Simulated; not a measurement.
# GeKRb2F6, PBE: a self-consistent calculation at fixed positions

Program: an electronic-structure code (development build), plane waves with its own PAW datasets. The cell is a slab in vacuum. It was generated, and needn't be a real material.

## Input

Lengths are in Å, energies in eV and positions fractional. Keys for the starting density, mixing and convergence are left out.

```yaml
crystal:
  lattice:
    - [9.16282, 0.0, 0.0]
    - [-0.097907, -6.473399, 0.0]
    - [0.0, 0.0, 19.04631985]
  atoms:
    - { symbol: Ge, position: [0.363757, 0.631899, 0.54058579] }
    - { symbol: K, position: [0.872707, 0.627685, 0.54164048] }
    - { symbol: Rb, position: [0.117551, 0.114824, 0.54410574] }
    - { symbol: Rb, position: [0.615364, 0.124864, 0.54345836] }
    - { symbol: F, position: [0.401, 0.856175, 0.46291269] }
    - { symbol: F, position: [0.135949, 0.680303, 0.5292699] }
    - { symbol: F, position: [0.833105, 0.900968, 0.44790443] }
    - { symbol: F, position: [0.601693, 0.594326, 0.55371956] }
    - { symbol: F, position: [0.382136, 0.408756, 0.46935595] }
    - { symbol: F, position: [0.86853, 0.336992, 0.44628044] }
kpoints:
  mp_grid: { grid: [2, 3, 1], shift: [0.5, 0.0, 0.0] }
magnetization:
  spin_polarized: false
scf:
  occupations: { method: fermi_dirac, width: 0.0488 }
  lower_state_search: "off"
hamiltonian:
  pseudopotentials: { kind: paw }
  xc: pbe
efield:
  axis: 3
  dipole_correction: true
basis:
  ecutwfc: 420
```

## Result

- Free energy: -17220.0004 eV per cell, -1722.0000 eV per atom (its zero depends on the PAW datasets)
- Energy extrapolated to zero smearing: -17219.9424 eV per cell
- Valence electrons: 83
- k-points at the start of the run: 3
- Spin: not polarised

Electrons near each atom are the smooth valence density's integral over a sphere (radii in Å: Ge 1.40, K 1.40, Rb 1.40, F 0.96). The spheres may overlap, only waves up to 11 Å⁻¹ are summed, and the values aren't ionic charges.

| Atom | Electrons |
|---|---|
| Ge 1 | 12.66 |
| K 2 | 7.87 |
| Rb 3 | 7.41 |
| Rb 4 | 7.41 |
| F 5 | 6.59 |
| F 6 | 6.66 |
| F 7 | 6.50 |
| F 8 | 6.64 |
| F 9 | 6.61 |
| F 10 | 6.49 |

Long-wave Fourier components of the smooth valence density, as its integral over the cell times exp(-iG·r), in electrons:

| h k l | d, Å | Re | Im |
|---|---|---|---|
| 0 0 1 | 19.046 | -79.0 | 6.07 |
| 0 0 2 | 9.523 | 67.8 | -11.1 |
| 1 0 0 | 9.162 | -6.72 | -2.75 |
| 1 0 1 | 8.256 | 9.01 | 0.93 |
| 1 0 -1 | 8.256 | 4.03 | 5.38 |
| 1 0 2 | 6.602 | -10.6 | -0.36 |
| 1 0 -2 | 6.602 | -1.39 | -8.18 |
| 0 1 0 | 6.473 | -11.4 | 14.8 |
| 0 0 3 | 6.349 | -51.5 | 14.3 |
| 0 1 1 | 6.129 | 7.33 | -17.9 |
| 0 1 -1 | 6.129 | 14.7 | -10.6 |
| 0 1 2 | 5.354 | -2.92 | 19.7 |
| 0 1 -2 | 5.354 | -16.8 | 5.99 |
| 1 -1 0 | 5.325 | -1.19 | 9.06 |

This state isn't known to be the ground state.
